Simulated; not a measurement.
# Li2Ti4O16Sn2Pt6, BLYP: a self-consistent calculation at fixed positions

Program: an electronic-structure code (development build), plane waves with its own PAW datasets. The cell is a stack of two films. It was generated, and needn't be a real material.

## Input

Lengths are in Å, energies in eV and positions fractional. Keys for the starting density, mixing and convergence are left out.

```yaml
crystal:
  lattice:
    - [5.992256, 0.051753, 0.058269]
    - [-0.051753, -6.020689, -0.075222]
    - [0.104954, 0.13549, 11.016883]
  atoms:
    - { symbol: Li, position: [0.984711, 0.373323, 0.376289] }
    - { symbol: Li, position: [0.488291, 0.389878, 0.157724] }
    - { symbol: Ti, position: [0.98392, 0.650431, 0.05532] }
    - { symbol: Ti, position: [0.978445, 0.159654, 0.057981] }
    - { symbol: Ti, position: [0.740606, 0.885117, 0.262636] }
    - { symbol: Ti, position: [0.236739, 0.897443, 0.275186] }
    - { symbol: O, position: [0.479304, 0.688679, 0.283266] }
    - { symbol: O, position: [0.975907, 0.668773, 0.251769] }
    - { symbol: O, position: [0.776194, 0.403667, 0.043328] }
    - { symbol: O, position: [0.758041, 0.904312, 0.071635] }
    - { symbol: O, position: [0.46356, 0.130459, 0.274713] }
    - { symbol: O, position: [0.002124, 0.119404, 0.253326] }
    - { symbol: O, position: [0.216905, 0.396736, 0.038645] }
    - { symbol: O, position: [0.209804, 0.892377, 0.070936] }
    - { symbol: Sn, position: [0.42684, 0.885092, 0.876831] }
    - { symbol: Sn, position: [0.912959, 0.366092, 0.61955] }
    - { symbol: O, position: [0.650871, 0.094916, 0.485963] }
    - { symbol: O, position: [0.676287, 0.615989, 0.75146] }
    - { symbol: O, position: [0.141378, 0.132217, 0.748474] }
    - { symbol: O, position: [0.157722, 0.626194, 0.474744] }
    - { symbol: O, position: [0.153484, 0.608056, 0.735851] }
    - { symbol: O, position: [0.174187, 0.128312, 0.481739] }
    - { symbol: O, position: [0.658731, 0.614883, 0.479702] }
    - { symbol: O, position: [0.661098, 0.111651, 0.74934] }
    - { symbol: Pt, position: [0.669852, 0.381277, 0.890888] }
    - { symbol: Pt, position: [0.915905, 0.869347, 0.754165] }
    - { symbol: Pt, position: [0.155669, 0.363441, 0.885575] }
    - { symbol: Pt, position: [0.90935, 0.873544, 0.479419] }
    - { symbol: Pt, position: [0.418485, 0.630909, 0.614846] }
    - { symbol: Pt, position: [0.414561, 0.126246, 0.611737] }
kpoints:
  mp_grid: { grid: [3, 3, 2], shift: [0.5, 0.0, 0.5] }
magnetization:
  spin_polarized: false
scf:
  occupations: { method: fermi_dirac }
  lower_state_search: "off"
hamiltonian:
  pseudopotentials: { kind: paw }
  xc: blyp
basis:
  ecutwfc: 420
```

## Result

- Free energy: -106920.4156 eV per cell, -3564.0139 eV per atom (its zero depends on the PAW datasets)
- Energy extrapolated to zero smearing: -106920.2800 eV per cell
- Valence electrons: 286
- k-points at the start of the run: 9
- Spin: not polarised

Electrons near each atom are the smooth valence density's integral over a sphere (radii in Å: Li 1.40, Ti 1.40, O 0.95, Sn 1.40, Pt 1.40). The spheres may overlap, only waves up to 11 Å⁻¹ are summed, and the values aren't ionic charges.

| Atom | Electrons |
|---|---|
| Li 1 | 2.89 |
| Li 2 | 2.87 |
| Ti 3 | 11.45 |
| Ti 4 | 11.46 |
| Ti 5 | 11.32 |
| Ti 6 | 11.36 |
| O 7 | 5.64 |
| O 8 | 5.70 |
| O 9 | 5.92 |
| O 10 | 5.67 |
| O 11 | 5.58 |
| O 12 | 5.70 |
| O 13 | 5.92 |
| O 14 | 5.67 |
| Sn 15 | 11.96 |
| Sn 16 | 12.01 |
| O 17 | 5.60 |
| O 18 | 5.64 |
| O 19 | 5.68 |
| O 20 | 5.53 |
| O 21 | 5.63 |
| O 22 | 5.56 |
| O 23 | 5.52 |
| O 24 | 5.62 |
| Pt 25 | 17.32 |
| Pt 26 | 16.99 |
| Pt 27 | 17.69 |
| Pt 28 | 17.00 |
| Pt 29 | 16.89 |
| Pt 30 | 17.00 |

Long-wave Fourier components of the smooth valence density, as its integral over the cell times exp(-iG·r), in electrons:

| h k l | d, Å | Re | Im |
|---|---|---|---|
| 0 0 1 | 11.013 | -2.75 | 32.2 |
| 0 1 0 | 6.019 | 15.7 | 10.8 |
| 1 0 0 | 5.991 | 25.1 | 4.06 |
| 0 0 2 | 5.506 | -0.40 | -8.69 |
| 0 1 -1 | 5.337 | -36.1 | 2.63 |
| 1 0 1 | 5.305 | 16.2 | -11.7 |
| 0 1 1 | 5.228 | 0.18 | -38.7 |
| 1 0 -1 | 5.221 | 13.2 | 12.6 |
| 1 -1 0 | 4.282 | 7.73 | -1.19 |
| 1 1 0 | 4.211 | -4.97 | 2.57 |
| 0 1 -2 | 4.113 | -20.9 | -16.7 |
| 1 0 2 | 4.093 | 6.68 | -2.36 |
| 1 -1 1 | 4.034 | -13.3 | -1.80 |
| 1 0 -2 | 4.016 | 13.2 | 3.47 |

This state isn't known to be the ground state.
